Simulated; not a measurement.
# Al2LuGe2, r2SCAN: a self-consistent calculation at fixed positions

Program: an electronic-structure code (development build), plane waves with its own PAW datasets. The cell matches entry 1537026 of the Crystallography Open Database, at 1.041 times its volume per atom.

## Input

Lengths are in Å, energies in eV and positions fractional. Keys for the starting density, mixing and convergence are left out.

```yaml
crystal:
  lattice:
    - [4.215969, 0.0, 0.0]
    - [-2.107985, 3.651141, 0.0]
    - [0.0, 0.0, 6.703999]
  atoms:
    - { symbol: Al, position: [0.3333, 0.6667, 0.6415] }
    - { symbol: Al, position: [0.6667, 0.3333, 0.3585] }
    - { symbol: Lu, position: [0.0, 0.0, 0.0] }
    - { symbol: Ge, position: [0.3333, 0.6667, 0.25137] }
    - { symbol: Ge, position: [0.6667, 0.3333, 0.74863] }
kpoints:
  mp_grid: { grid: [5, 5, 3], shift: [0.0, 0.0, 0.5] }
magnetization:
  spin_polarized: false
scf:
  occupations: { method: fermi_dirac, width: 0.0942 }
  lower_state_search: "off"
hamiltonian:
  pseudopotentials: { kind: paw }
  xc: r2scan
basis:
  ecutwfc: 500
```

## Result

- Free energy: -24432.4238 eV per cell, -4886.4848 eV per atom (its zero depends on the PAW datasets)
- Energy extrapolated to zero smearing: -24432.4035 eV per cell
- Valence electrons: 59
- k-points at the start of the run: 24
- Spin: not polarised

Electrons near each atom are the smooth valence density's integral over a sphere (radii in Å: Al 1.40, Lu 1.40, Ge 1.40). The spheres may overlap, only waves up to 11 Å⁻¹ are summed, and the values aren't ionic charges.

| Atom | Electrons |
|---|---|
| Al 1 | 2.14 |
| Al 2 | 2.14 |
| Lu 3 | 22.80 |
| Ge 4 | 13.30 |
| Ge 5 | 13.30 |

Long-wave Fourier components of the smooth valence density, as its integral over the cell times exp(-iG·r), in electrons:

| h k l | d, Å | Re | Im |
|---|---|---|---|
| 0 0 1 | 6.704 | 19.8 | 0.00 |
| 0 1 0 | 3.651 | 7.25 | 0.00 |
| 1 0 0 | 3.651 | 7.25 | 0.00 |
| 1 -1 0 | 3.651 | 7.24 | 0.00 |
| 0 0 2 | 3.352 | -2.87 | 0.00 |
| 0 1 1 | 3.206 | 34.9 | 0.00 |
| 0 1 -1 | 3.206 | 1.56 | 0.00 |
| 1 0 1 | 3.206 | 1.56 | 0.00 |
| 1 0 -1 | 3.206 | 34.9 | 0.00 |
| 1 -1 1 | 3.206 | 34.9 | 0.00 |
| 1 -1 -1 | 3.206 | 1.57 | 0.00 |
| 0 1 2 | 2.469 | 23.5 | 0.00 |
| 0 1 -2 | 2.469 | 23.8 | 0.00 |
| 1 0 2 | 2.469 | 23.8 | 0.00 |

This state isn't known to be the ground state.
